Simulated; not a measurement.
# LaTe, a composed functional: a self-consistent calculation at fixed positions

Program: an electronic-structure code (development build), plane waves with its own PAW datasets. The cell matches entry 1538161 of the Crystallography Open Database, at 0.973 times its volume per atom.

## Input

Lengths are in Å, energies in eV and positions fractional. Keys for the starting density, mixing and convergence are left out.

```yaml
crystal:
  lattice:
    - [0.0, 3.18579323, 3.18579323]
    - [3.18579323, 0.0, 3.18579323]
    - [3.18579323, 3.18579323, 0.0]
  atoms:
    - { symbol: La, position: [0.0, 0.0, 0.0] }
    - { symbol: Te, position: [0.5, 0.5, 0.5] }
kpoints:
  mp_grid: { grid: [5, 5, 5], shift: [0.0, 0.0, 0.0] }
magnetization:
  spin_polarized: false
scf:
  occupations: { method: methfessel_paxton, width: 0.0267 }
  lower_state_search: "off"
hamiltonian:
  pseudopotentials: { kind: paw }
  xc: { exchange: r2scan, correlation: pbesol }
basis:
  ecutwfc: 500
```

## Result

- Free energy: -13283.0024 eV per cell, -6641.5012 eV per atom (its zero depends on the PAW datasets)
- Energy extrapolated to zero smearing: -13283.0021 eV per cell
- Valence electrons: 27
- k-points at the start of the run: 10
- Spin: not polarised

Electrons near each atom are the smooth valence density's integral over a sphere (radii in Å: La 1.40, Te 1.40). The spheres may overlap, only waves up to 11 Å⁻¹ are summed, and the values aren't ionic charges.

| Atom | Electrons |
|---|---|
| La 1 | 8.21 |
| Te 2 | 14.34 |

Long-wave Fourier components of the smooth valence density, as its integral over the cell times exp(-iG·r), in electrons:

| h k l | d, Å | Re | Im |
|---|---|---|---|
| 0 1 0 | 3.679 | -5.72 | 0.00 |
| 1 0 0 | 3.679 | -5.72 | 0.00 |
| 0 0 1 | 3.679 | -5.72 | 0.00 |
| 1 1 1 | 3.679 | -5.72 | 0.00 |
| 0 1 1 | 3.186 | 14.3 | 0.00 |
| 1 0 1 | 3.186 | 14.3 | 0.00 |
| 1 1 0 | 3.186 | 14.3 | 0.00 |
| 1 -1 0 | 2.253 | 9.04 | 0.00 |
| 0 1 -1 | 2.253 | 9.04 | 0.00 |
| 1 0 -1 | 2.253 | 9.04 | 0.00 |
| 1 2 1 | 2.253 | 9.04 | 0.00 |
| 2 1 1 | 2.253 | 9.04 | 0.00 |
| 1 1 2 | 2.253 | 9.04 | 0.00 |
| 0 1 2 | 1.921 | -4.38 | 0.00 |

This state isn't known to be the ground state.
